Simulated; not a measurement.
# Tm2Cl2, r2SCAN +U: a self-consistent calculation at fixed positions

Program: an electronic-structure code (development build), plane waves with its own PAW datasets. The cell is a known structure type with other elements put in, at an estimated volume. It was generated, and needn't be a real material.

## Input

Lengths are in Å, energies in eV and positions fractional. Keys for the starting density, mixing and convergence are left out.

```yaml
crystal:
  lattice:
    - [0.0, 2.83876874, 2.83876874]
    - [5.67753748, 0.0, 5.67753748]
    - [2.83876874, 2.83876874, 0.0]
  atoms:
    - { symbol: Tm, position: [0.0, 0.0, 0.0] }
    - { symbol: Tm, position: [0.0, 0.5, 0.0] }
    - { symbol: Cl, position: [0.5, 0.25, 0.5] }
    - { symbol: Cl, position: [0.5, 0.75, 0.5] }
kpoints:
  mp_grid: { grid: [6, 3, 6], shift: [0.0, 0.5, 0.0] }
magnetization:
  spin_polarized: true
scf:
  occupations: { method: fermi_dirac }
hamiltonian:
  pseudopotentials: { kind: paw }
  xc: r2scan
  hubbard:
    projectors: all-electron-ortho-atomic
    sites: [{ species: Tm, l: f, u_eff: 7.09 }]
basis:
  ecutwfc: 500
```

## Result

- Free energy: -28017.9239 eV per cell, -7004.4810 eV per atom (its zero depends on the PAW datasets)
- Energy extrapolated to zero smearing: -28017.8874 eV per cell
- Valence electrons: 60
- k-points at the start of the run: 56 (the crystal's symmetry wasn't imposed)
- Spin: collinear
- Total spin moment of the cell: about 2.2 μB

Electrons near each atom are the smooth valence density's integral over a sphere (radii in Å: Tm 1.40, Cl 1.28). The spheres may overlap, only waves up to 11 Å⁻¹ are summed, and the values aren't ionic charges. The spin moments are the program's own, from other spheres that don't overlap.

| Atom | Electrons | Spin moment, μB |
|---|---|---|
| Tm 1 | 20.90 | 1.04 |
| Tm 2 | 20.90 | 1.04 |
| Cl 3 | 6.32 | 0.00 |
| Cl 4 | 6.32 | 0.00 |

Long-wave Fourier components of the smooth valence density, as its integral over the cell times exp(-iG·r), in electrons:

| h k l | d, Å | Re | Im |
|---|---|---|---|
| 1 2 1 | 3.278 | 25.6 | 0.00 |
| 0 0 1 | 3.278 | 25.6 | 0.00 |
| 0 2 0 | 3.278 | 25.6 | 0.00 |
| 1 0 0 | 3.278 | 25.6 | 0.00 |
| 0 2 1 | 2.839 | 37.2 | 0.00 |
| 1 0 1 | 2.839 | 37.2 | 0.00 |
| 1 2 0 | 2.839 | 37.2 | 0.00 |
| 0 2 -1 | 2.007 | 26.5 | 0.00 |
| 1 0 -1 | 2.007 | 26.5 | 0.00 |
| 1 2 2 | 2.007 | 26.5 | 0.00 |
| 1 4 1 | 2.007 | 26.5 | 0.00 |
| 1 -2 0 | 2.007 | 26.5 | 0.00 |
| 2 2 1 | 2.007 | 26.5 | 0.00 |
| 0 4 1 | 1.712 | 18.5 | 0.00 |

This state isn't known to be the ground state. An open f shell has many self-consistent states, and a run often ends in a higher one.
